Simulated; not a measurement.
# Rh4Dy2, HSE06: a self-consistent calculation at fixed positions

Program: an electronic-structure code (development build), plane waves with its own PAW datasets. The cell is a known structure type with other elements put in, at an estimated volume. It was generated, and needn't be a real material.

## Input

Lengths are in Å, energies in eV and positions fractional. Keys for the starting density, mixing and convergence are left out.

```yaml
crystal:
  lattice:
    - [0.0, 3.708249, 3.708249]
    - [3.708249, 0.0, 3.708249]
    - [3.708249, 3.708249, 0.0]
  atoms:
    - { symbol: Rh, position: [0.625, 0.625, 0.625] }
    - { symbol: Rh, position: [0.125, 0.625, 0.625] }
    - { symbol: Rh, position: [0.625, 0.625, 0.125] }
    - { symbol: Rh, position: [0.625, 0.125, 0.625] }
    - { symbol: Dy, position: [0.0, 0.0, 0.0] }
    - { symbol: Dy, position: [0.25, 0.25, 0.25] }
kpoints:
  mp_grid: { grid: [3, 3, 3], shift: [0, 0, 0] }
magnetization:
  spin_polarized: false
scf:
  occupations: { method: fermi_dirac }
hamiltonian:
  pseudopotentials: { kind: paw }
  xc: hse06
basis:
  ecutwfc: 420
```

## Result

The hybrid ran on the mesh above. Its free energy and density were then corrected to a 4×4×4 mesh, by adding the change that a PBE run showed between the two meshes.

- Free energy: -46822.8032 eV per cell, -7803.8005 eV per atom (its zero depends on the PAW datasets)
- Valence electrons: 108
- Spin: not polarised

Electrons near each atom are the smooth valence density's integral over a sphere (radii in Å: Rh 1.40, Dy 1.40). The spheres may overlap, only waves up to 11 Å⁻¹ are summed, and the values aren't ionic charges.

| Atom | Electrons |
|---|---|
| Rh 1 | 16.52 |
| Rh 2 | 16.52 |
| Rh 3 | 16.52 |
| Rh 4 | 16.52 |
| Dy 5 | 17.97 |
| Dy 6 | 17.97 |

Long-wave Fourier components of the smooth valence density, as its integral over the cell times exp(-iG·r), in electrons:

| h k l | d, Å | Re | Im |
|---|---|---|---|
| 0 0 1 | 4.282 | -3.52 | 3.52 |
| 0 1 0 | 4.282 | -3.53 | 3.53 |
| 1 0 0 | 4.282 | -3.52 | 3.52 |
| 1 1 1 | 4.282 | -3.53 | -3.53 |
| 0 1 -1 | 2.622 | 22.7 | 0.00 |
| 1 0 -1 | 2.622 | 22.7 | 0.00 |
| 1 1 2 | 2.622 | 22.7 | 0.00 |
| 1 2 1 | 2.622 | 22.6 | 0.00 |
| 1 -1 0 | 2.622 | 22.7 | 0.00 |
| 2 1 1 | 2.622 | 22.7 | 0.00 |
| 0 1 2 | 2.236 | 21.0 | 21.0 |
| 0 2 1 | 2.236 | 20.9 | 20.9 |
| 1 0 2 | 2.236 | 20.9 | 20.9 |
| 1 1 -1 | 2.236 | 21.0 | -21.0 |

This state isn't known to be the ground state.
